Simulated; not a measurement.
# Sr2MnO4, r2SCAN +U: a self-consistent calculation at fixed positions

Program: an electronic-structure code (development build), plane waves with its own PAW datasets. The cell matches entry 1008125 of the Crystallography Open Database, at 0.973 times its volume per atom.

## Input

Lengths are in Å, energies in eV and positions fractional. Keys for the starting density, mixing and convergence are left out.

```yaml
crystal:
  lattice:
    - [-1.87645273, 1.87645273, 6.19174897]
    - [1.87645273, -1.87645273, 6.19174897]
    - [1.87645273, 1.87645273, -6.19174897]
  atoms:
    - { symbol: Sr, position: [0.356, 0.356, 0.0] }
    - { symbol: Sr, position: [0.644, 0.644, 0.0] }
    - { symbol: Mn, position: [0.0, 0.0, 0.0] }
    - { symbol: O, position: [0.5, 0.0, 0.5] }
    - { symbol: O, position: [0.0, 0.5, 0.5] }
    - { symbol: O, position: [0.157, 0.157, 0.0] }
    - { symbol: O, position: [0.843, 0.843, 0.0] }
kpoints:
  mp_grid: { grid: [5, 5, 7], shift: [0.0, 0.0, 0.5] }
magnetization:
  spin_polarized: true
scf:
  occupations: { method: fermi_dirac, width: 0.0548 }
hamiltonian:
  pseudopotentials: { kind: paw }
  xc: r2scan
  hubbard:
    projectors: all-electron-ortho-atomic
    sites:
      - { species: Mn, l: d, u_eff: 2.84 }
      - { species: O, l: p, u_eff: 5.4 }
basis:
  ecutwfc: 500
```

## Result

- Free energy: -13289.2938 eV per cell, -1898.4705 eV per atom (its zero depends on the PAW datasets)
- Energy extrapolated to zero smearing: -13289.2937 eV per cell
- Valence electrons: 59
- k-points at the start of the run: 54
- Spin: collinear
- Total spin moment of the cell: about 3.0 μB

Electrons near each atom are the smooth valence density's integral over a sphere (radii in Å: Sr 1.40, Mn 1.40, O 0.95). The spheres may overlap, only waves up to 11 Å⁻¹ are summed, and the values aren't ionic charges. The spin moments are the program's own, from other spheres that don't overlap.

| Atom | Electrons | Spin moment, μB |
|---|---|---|
| Sr 1 | 8.12 | 0.00 |
| Sr 2 | 8.12 | 0.00 |
| Mn 3 | 15.73 | 2.81 |
| O 4 | 5.89 | -0.04 |
| O 5 | 5.89 | -0.04 |
| O 6 | 5.77 | -0.07 |
| O 7 | 5.77 | -0.07 |

Long-wave Fourier components of the smooth valence density, as its integral over the cell times exp(-iG·r), in electrons:

| h k l | d, Å | Re | Im |
|---|---|---|---|
| 1 1 -1 | 6.192 | 16.5 | 0.00 |
| 1 0 -1 | 3.592 | 9.68 | 0.00 |
| 0 1 0 | 3.592 | 9.68 | 0.00 |
| 0 1 -1 | 3.592 | 9.68 | 0.00 |
| 1 0 0 | 3.592 | 9.68 | 0.00 |
| 2 2 -2 | 3.096 | 4.33 | 0.00 |
| 2 1 -2 | 2.777 | 8.63 | 0.00 |
| 1 2 -2 | 2.777 | 8.63 | 0.00 |
| 1 2 -1 | 2.777 | 8.63 | 0.00 |
| 2 1 -1 | 2.777 | 8.63 | 0.00 |
| 0 0 1 | 2.654 | 17.3 | 0.00 |
| 1 -1 0 | 2.654 | 17.3 | 0.00 |
| 1 1 -2 | 2.439 | -3.83 | 0.00 |
| 2 0 -1 | 2.439 | -3.83 | 0.00 |

This state isn't known to be the ground state.
